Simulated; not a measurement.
# Al4Sm4Li4, PBE +U: a self-consistent calculation at fixed positions

Program: an electronic-structure code (development build), plane waves with its own PAW datasets. The cell is a known structure type with other elements put in, at an estimated volume. It was generated, and needn't be a real material.

## Input

Lengths are in Å, energies in eV and positions fractional. Keys for the starting density, mixing and convergence are left out.

```yaml
crystal:
  lattice:
    - [4.25775437, 4.25775437, 0.0]
    - [4.25775437, -4.25775437, 0.0]
    - [0.0, 0.0, 7.59805773]
  atoms:
    - { symbol: Al, position: [0.0, 0.75, 0.0] }
    - { symbol: Al, position: [0.5, 0.25, 0.0] }
    - { symbol: Al, position: [0.0, 0.25, 0.0] }
    - { symbol: Al, position: [0.5, 0.75, 0.0] }
    - { symbol: Sm, position: [0.25, 0.0, 0.223], spin: 5.0 }
    - { symbol: Sm, position: [0.75, 0.5, 0.223], spin: -5.0 }
    - { symbol: Sm, position: [0.25, 0.5, 0.777], spin: 5.0 }
    - { symbol: Sm, position: [0.75, 0.0, 0.777], spin: -5.0 }
    - { symbol: Li, position: [0.25, 0.0, 0.622] }
    - { symbol: Li, position: [0.75, 0.5, 0.622] }
    - { symbol: Li, position: [0.25, 0.5, 0.378] }
    - { symbol: Li, position: [0.75, 0.0, 0.378] }
kpoints:
  mp_grid: { grid: [3, 3, 3], shift: [0.0, 0.0, 0.5] }
magnetization:
  spin_polarized: true
scf:
  occupations: { method: fermi_dirac, width: 0.035 }
hamiltonian:
  pseudopotentials: { kind: paw }
  xc: pbe
  hubbard: { projectors: atomic, sites: [{ species: Sm, l: f, u_eff: 3.08 }] }
basis:
  ecutwfc: 420
```

## Result

- Free energy: -35939.4346 eV per cell, -2994.9529 eV per atom (its zero depends on the PAW datasets)
- Energy extrapolated to zero smearing: -35939.4206 eV per cell
- Valence electrons: 88
- k-points at the start of the run: 14 (the crystal's symmetry wasn't imposed)
- Spin: collinear
- Total spin moment of the cell: about 0.0 μB

Electrons near each atom are the smooth valence density's integral over a sphere (radii in Å: Al 1.40, Sm 1.40, Li 1.40). The spheres may overlap, only waves up to 11 Å⁻¹ are summed, and the values aren't ionic charges. The spin moments are the program's own, from other spheres that don't overlap.

| Atom | Electrons | Spin moment, μB |
|---|---|---|
| Al 1 | 2.28 | 0.00 |
| Al 2 | 2.28 | 0.00 |
| Al 3 | 2.28 | 0.00 |
| Al 4 | 2.28 | 0.00 |
| Sm 5 | 14.04 | 5.70 |
| Sm 6 | 14.04 | -5.70 |
| Sm 7 | 14.04 | 5.70 |
| Sm 8 | 14.04 | -5.70 |
| Li 9 | 2.50 | 0.04 |
| Li 10 | 2.50 | -0.04 |
| Li 11 | 2.50 | 0.04 |
| Li 12 | 2.50 | -0.04 |

Long-wave Fourier components of the smooth valence density, as its integral over the cell times exp(-iG·r), in electrons:

| h k l | d, Å | Re | Im |
|---|---|---|---|
| 0 0 1 | 7.598 | 11.5 | 0.00 |
| 0 0 2 | 3.799 | -35.2 | 0.00 |
| 1 1 1 | 3.714 | -35.6 | 0.00 |
| 1 1 -1 | 3.714 | 35.6 | 0.00 |
| 1 -1 1 | 3.714 | -35.6 | 0.00 |
| 1 -1 -1 | 3.714 | 35.6 | 0.00 |
| 0 2 0 | 3.011 | 40.1 | 0.00 |
| 2 0 0 | 3.011 | -40.1 | 0.00 |
| 1 1 2 | 2.835 | -18.0 | 0.00 |
| 1 1 -2 | 2.835 | 18.0 | 0.00 |
| 1 -1 2 | 2.835 | -18.0 | 0.00 |
| 1 -1 -2 | 2.835 | 18.0 | 0.00 |
| 0 2 1 | 2.799 | -0.52 | 0.00 |
| 0 2 -1 | 2.799 | -0.52 | 0.00 |

A later search on this cell and these settings reached a state 3.5 meV per atom lower, so the state above isn't the ground state. An open f shell has many self-consistent states, and a run often ends in a higher one.
